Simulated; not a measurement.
# PrO3Ba, r2SCAN: a self-consistent calculation at fixed positions

Program: an electronic-structure code (development build), plane waves with its own PAW datasets. The cell is a known structure type with other elements put in, at an estimated volume. It was generated, and needn't be a real material.

## Input

Lengths are in Å, energies in eV and positions fractional. Keys for the starting density, mixing and convergence are left out.

```yaml
crystal:
  lattice:
    - [4.40222714, 0.0, 0.0]
    - [0.0, 4.40222714, 0.0]
    - [0.0, 0.0, 4.40222714]
  atoms:
    - { symbol: Pr, position: [0.0, 0.0, 0.0], spin: 1.0 }
    - { symbol: O, position: [0.5, 0.0, 0.0] }
    - { symbol: O, position: [0.0, 0.5, 0.0] }
    - { symbol: O, position: [0.0, 0.0, 0.5] }
    - { symbol: Ba, position: [0.5, 0.5, 0.5] }
kpoints:
  mp_grid: { grid: [4, 4, 4], shift: [0.5, 0.5, 0.5] }
magnetization:
  spin_polarized: true
scf:
  occupations: { method: fermi_dirac }
hamiltonian:
  pseudopotentials: { kind: paw }
  xc: r2scan
basis:
  ecutwfc: 500
```

## Result

- Free energy: -14627.4558 eV per cell, -2925.4912 eV per atom (its zero depends on the PAW datasets)
- Energy extrapolated to zero smearing: -14627.4552 eV per cell
- Valence electrons: 41
- k-points at the start of the run: 4
- Spin: collinear
- Total spin moment of the cell: about 1.0 μB

Electrons near each atom are the smooth valence density's integral over a sphere (radii in Å: Pr 1.40, O 0.95, Ba 1.40). The spheres may overlap, only waves up to 11 Å⁻¹ are summed, and the values aren't ionic charges. The spin moments are the program's own, from other spheres that don't overlap.

| Atom | Electrons | Spin moment, μB |
|---|---|---|
| Pr 1 | 10.78 | 1.10 |
| O 2 | 5.69 | -0.07 |
| O 3 | 5.69 | -0.07 |
| O 4 | 5.69 | -0.07 |
| Ba 5 | 7.29 | 0.00 |

Long-wave Fourier components of the smooth valence density, as the integral over the cell of the density times exp(-iG·r), in electrons:

| h k l | d, Å | Re | Im |
|---|---|---|---|
| 0 0 1 | 4.402 | 8.10 | 0.00 |
| 0 1 0 | 4.402 | 8.10 | 0.00 |
| 1 0 0 | 4.402 | 8.10 | 0.00 |
| 0 1 1 | 3.113 | 4.80 | 0.00 |
| 0 1 -1 | 3.113 | 4.80 | 0.00 |
| 1 0 1 | 3.113 | 4.80 | 0.00 |
| 1 0 -1 | 3.113 | 4.80 | 0.00 |
| 1 1 0 | 3.113 | 4.80 | 0.00 |
| 1 -1 0 | 3.113 | 4.80 | 0.00 |
| 1 1 1 | 2.542 | -10.2 | 0.00 |
| 1 1 -1 | 2.542 | -10.2 | 0.00 |
| 1 -1 1 | 2.542 | -10.2 | 0.00 |
| 1 -1 -1 | 2.542 | -10.2 | 0.00 |
| 0 0 2 | 2.201 | 14.9 | 0.00 |

This state isn't known to be the ground state. An open f shell has many self-consistent states, and a run often ends in a higher one.
